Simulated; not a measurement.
# Ru4Lu4, a composed functional: a self-consistent calculation at fixed positions

Program: an electronic-structure code (development build), plane waves with its own PAW datasets. The cell is a slab in vacuum. It was generated, and needn't be a real material.

## Input

Lengths are in Å, energies in eV and positions fractional. Keys for the starting density, mixing and convergence are left out.

```yaml
crystal:
  lattice:
    - [3.392207, 0.0, 0.0]
    - [0.033996, -3.453434, 0.0]
    - [0.0, 0.0, 21.056681]
  atoms:
    - { symbol: Ru, position: [0.515049, 0.53929, 0.120692] }
    - { symbol: Ru, position: [0.52114, 0.571321, 0.276362] }
    - { symbol: Ru, position: [0.547677, 0.611162, 0.436518] }
    - { symbol: Ru, position: [0.542144, 0.649055, 0.597686] }
    - { symbol: Lu, position: [0.00634, 0.993027, 0.036474] }
    - { symbol: Lu, position: [0.013142, 0.060251, 0.200379] }
    - { symbol: Lu, position: [0.039013, 0.075334, 0.357331] }
    - { symbol: Lu, position: [0.022059, 0.127623, 0.516227] }
kpoints:
  mp_grid: { grid: [5, 5, 1], shift: [0.0, 0.5, 0.0] }
magnetization:
  spin_polarized: false
scf:
  occupations: { method: fermi_dirac, width: 0.0558 }
  lower_state_search: "off"
hamiltonian:
  pseudopotentials: { kind: paw }
  xc:
    exchange: { pbe: { weight: 1.0, kappa: 0.461, mu: 0.2198 } }
    correlation: pbesol
basis:
  ecutwfc: 420
```

## Result

- Free energy: -82428.8669 eV per cell, -10303.6084 eV per atom (its zero depends on the PAW datasets)
- Energy extrapolated to zero smearing: -82428.8102 eV per cell
- Valence electrons: 164
- k-points at the start of the run: 13
- Spin: not polarised

Electrons near each atom are the smooth valence density's integral over a sphere (radii in Å: Ru 1.40, Lu 1.40). The spheres may overlap, only waves up to 11 Å⁻¹ are summed, and the values aren't ionic charges.

| Atom | Electrons |
|---|---|
| Ru 1 | 15.02 |
| Ru 2 | 15.08 |
| Ru 3 | 15.05 |
| Ru 4 | 14.75 |
| Lu 5 | 22.86 |
| Lu 6 | 23.09 |
| Lu 7 | 23.06 |
| Lu 8 | 23.03 |

Long-wave Fourier components of the smooth valence density, as the integral over the cell of the density times exp(-iG·r), in electrons:

| h k l | d, Å | Re | Im |
|---|---|---|---|
| 0 0 1 | 21.057 | -27.1 | -69.5 |
| 0 0 2 | 10.528 | 22.4 | -19.9 |
| 0 0 3 | 7.019 | -6.02 | -1.99 |
| 0 0 4 | 5.264 | 6.79 | -19.5 |
| 0 0 5 | 4.211 | 13.8 | -0.29 |
| 0 0 6 | 3.509 | 10.6 | -28.7 |
| 0 1 0 | 3.453 | 29.9 | -4.77 |
| 0 1 1 | 3.408 | -0.47 | -10.8 |
| 0 1 -1 | 3.408 | 14.1 | 20.4 |
| 1 0 0 | 3.392 | 30.8 | -0.84 |
| 1 0 1 | 3.349 | 2.81 | -18.3 |
| 1 0 -1 | 3.349 | 9.00 | 17.2 |
| 0 1 2 | 3.281 | 17.8 | 1.07 |
| 0 1 -2 | 3.281 | 5.88 | -3.74 |

This state isn't known to be the ground state.
